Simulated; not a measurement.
# O14Ca6Mn4, PBE: a self-consistent calculation at fixed positions

Program: an electronic-structure code (development build), plane waves with its own PAW datasets. The cell is a slab in vacuum. It was generated, and needn't be a real material.

## Input

Lengths are in Å, energies in eV and positions fractional. Keys for the starting density, mixing and convergence are left out.

```yaml
crystal:
  lattice:
    - [3.788697, 0.0, 0.0]
    - [-1.863972, -9.834202, 0.0]
    - [0.0, 0.0, 18.277642]
  atoms:
    - { symbol: O, position: [0.988585, 0.016547, 0.032294] }
    - { symbol: O, position: [0.079553, 0.103904, 0.226635] }
    - { symbol: Ca, position: [0.723777, 0.416903, 0.098148] }
    - { symbol: Ca, position: [0.765975, 0.496476, 0.289423] }
    - { symbol: Ca, position: [0.338623, 0.670429, 0.171558] }
    - { symbol: Ca, position: [0.41204, 0.760981, 0.376731] }
    - { symbol: O, position: [0.452527, 0.828666, 0.047258] }
    - { symbol: O, position: [0.484454, 0.92349, 0.245985] }
    - { symbol: O, position: [0.941518, 0.8787, 0.146107] }
    - { symbol: O, position: [0.000232, 0.949455, 0.355386] }
    - { symbol: O, position: [0.578419, 0.192395, 0.015911] }
    - { symbol: O, position: [0.641403, 0.235994, 0.224051] }
    - { symbol: O, position: [0.131069, 0.218356, 0.118843] }
    - { symbol: O, position: [0.229868, 0.290689, 0.319131] }
    - { symbol: Mn, position: [0.899198, 0.827572, 0.05136] }
    - { symbol: Mn, position: [0.959929, 0.88655, 0.251009] }
    - { symbol: Mn, position: [0.045585, 0.201105, 0.005187] }
    - { symbol: Mn, position: [0.16465, 0.291348, 0.214175] }
    - { symbol: O, position: [0.821664, 0.627289, 0.076074] }
    - { symbol: O, position: [0.889712, 0.704094, 0.272719] }
    - { symbol: O, position: [0.262141, 0.468436, 0.191122] }
    - { symbol: O, position: [0.35372, 0.551549, 0.390901] }
    - { symbol: Ca, position: [0.536768, 0.057173, 0.138705] }
    - { symbol: Ca, position: [0.634773, 0.124184, 0.342351] }
kpoints:
  mp_grid: { grid: [5, 2, 1], shift: [0.0, 0.0, 0.0] }
magnetization:
  spin_polarized: false
scf:
  occupations: { method: fermi_dirac }
  lower_state_search: "off"
hamiltonian:
  pseudopotentials: { kind: paw }
  xc: pbe
basis:
  ecutwfc: 420
```

## Result

- Free energy: -34446.7695 eV per cell, -1435.2821 eV per atom (its zero depends on the PAW datasets)
- Energy extrapolated to zero smearing: -34446.2818 eV per cell
- Valence electrons: 204
- k-points at the start of the run: 6
- Spin: not polarised

Electrons near each atom are the smooth valence density's integral over a sphere (radii in Å: O 0.95, Ca 1.40, Mn 1.40). The spheres may overlap, only waves up to 11 Å⁻¹ are summed, and the values aren't ionic charges.

| Atom | Electrons |
|---|---|
| O 1 | 5.59 |
| O 2 | 5.63 |
| Ca 3 | 8.58 |
| Ca 4 | 8.59 |
| Ca 5 | 8.67 |
| Ca 6 | 8.57 |
| O 7 | 5.65 |
| O 8 | 5.66 |
| O 9 | 5.69 |
| O 10 | 5.56 |
| O 11 | 5.63 |
| O 12 | 5.64 |
| O 13 | 5.63 |
| O 14 | 5.53 |
| Mn 15 | 15.79 |
| Mn 16 | 15.50 |
| Mn 17 | 15.06 |
| Mn 18 | 16.05 |
| O 19 | 5.60 |
| O 20 | 5.69 |
| O 21 | 5.76 |
| O 22 | 5.48 |
| Ca 23 | 8.55 |
| Ca 24 | 8.38 |

Long-wave Fourier components of the smooth valence density, as its integral over the cell times exp(-iG·r), in electrons:

| h k l | d, Å | Re | Im |
|---|---|---|---|
| 0 0 1 | 18.278 | 59.5 | -139 |
| 0 1 0 | 9.834 | 25.7 | -5.30 |
| 0 0 2 | 9.139 | -29.4 | -32.1 |
| 0 1 1 | 8.660 | 15.7 | -23.3 |
| 0 1 -1 | 8.660 | 16.4 | 0.33 |
| 0 1 2 | 6.694 | 1.45 | -1.77 |
| 0 1 -2 | 6.694 | 10.2 | 5.39 |
| 0 0 3 | 6.093 | 25.5 | -5.23 |
| 0 1 3 | 5.179 | 31.7 | 1.81 |
| 0 1 -3 | 5.179 | -1.01 | 0.14 |
| 0 2 0 | 4.917 | -23.6 | 8.27 |
| 0 2 1 | 4.748 | -7.03 | 10.7 |
| 0 2 -1 | 4.748 | -30.9 | -5.92 |
| 0 0 4 | 4.569 | 18.9 | -21.5 |

This state isn't known to be the ground state.
